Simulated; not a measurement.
# Ti2Ge2Er2, PBE: a self-consistent calculation at fixed positions

Program: an electronic-structure code (development build), plane waves with its own PAW datasets. The cell is a slab in vacuum. It was generated, and needn't be a real material.

## Input

Lengths are in Å, energies in eV and positions fractional. Keys for the starting density, mixing and convergence are left out.

```yaml
crystal:
  lattice:
    - [7.519369, 0.0, 0.0]
    - [-0.132622, -4.173208, 0.0]
    - [0.0, 0.0, 19.00852539]
  atoms:
    - { symbol: Ti, position: [0.002289, 0.264297, 0.44716778] }
    - { symbol: Ti, position: [0.988555, 0.810082, 0.55262091] }
    - { symbol: Ge, position: [0.24229, 0.309215, 0.55263071] }
    - { symbol: Ge, position: [0.743458, 0.765171, 0.44891526] }
    - { symbol: Er, position: [0.659279, 0.302283, 0.55283223] }
    - { symbol: Er, position: [0.346767, 0.764332, 0.44823232] }
kpoints:
  mp_grid: { grid: [3, 4, 1], shift: [0.5, 0.5, 0.0] }
magnetization:
  spin_polarized: false
scf:
  occupations: { method: gaussian, width: 0.0193 }
  lower_state_search: "off"
hamiltonian:
  pseudopotentials: { kind: paw }
  xc: pbe
efield:
  axis: 3
  dipole_correction: true
basis:
  ecutwfc: 420
```

## Result

- Free energy: -37759.0473 eV per cell, -6293.1745 eV per atom (its zero depends on the PAW datasets)
- Energy extrapolated to zero smearing: -37759.0381 eV per cell
- Valence electrons: 96
- k-points at the start of the run: 6
- Spin: not polarised

Electrons near each atom are the smooth valence density's integral over a sphere (radii in Å: Ti 1.40, Ge 1.40, Er 1.40). The spheres may overlap, only waves up to 11 Å⁻¹ are summed, and the values aren't ionic charges.

| Atom | Electrons |
|---|---|
| Ti 1 | 10.67 |
| Ti 2 | 10.69 |
| Ge 3 | 12.92 |
| Ge 4 | 12.95 |
| Er 5 | 20.00 |
| Er 6 | 19.98 |

Long-wave Fourier components of the smooth valence density, as the integral over the cell of the density times exp(-iG·r), in electrons:

| h k l | d, Å | Re | Im |
|---|---|---|---|
| 0 0 1 | 19.009 | -89.7 | 0.25 |
| 0 0 2 | 9.504 | 72.3 | -0.41 |
| 1 0 0 | 7.516 | -0.54 | 1.06 |
| 1 0 1 | 6.989 | -1.95 | -0.51 |
| 1 0 -1 | 6.989 | 3.12 | -1.49 |
| 0 0 3 | 6.336 | -47.7 | 0.40 |
| 1 0 2 | 5.895 | 4.03 | -0.09 |
| 1 0 -2 | 5.895 | -5.31 | 1.74 |
| 1 0 3 | 4.844 | -5.52 | 0.66 |
| 1 0 -3 | 4.844 | 6.66 | -1.79 |
| 0 0 4 | 4.752 | 20.7 | -0.23 |
| 0 1 0 | 4.173 | -4.58 | 1.01 |
| 0 1 1 | 4.076 | 16.4 | -3.66 |
| 0 1 -1 | 4.076 | -7.82 | 1.63 |

This state isn't known to be the ground state. Spin polarisation was switched off, and a magnetic state may lie much lower.
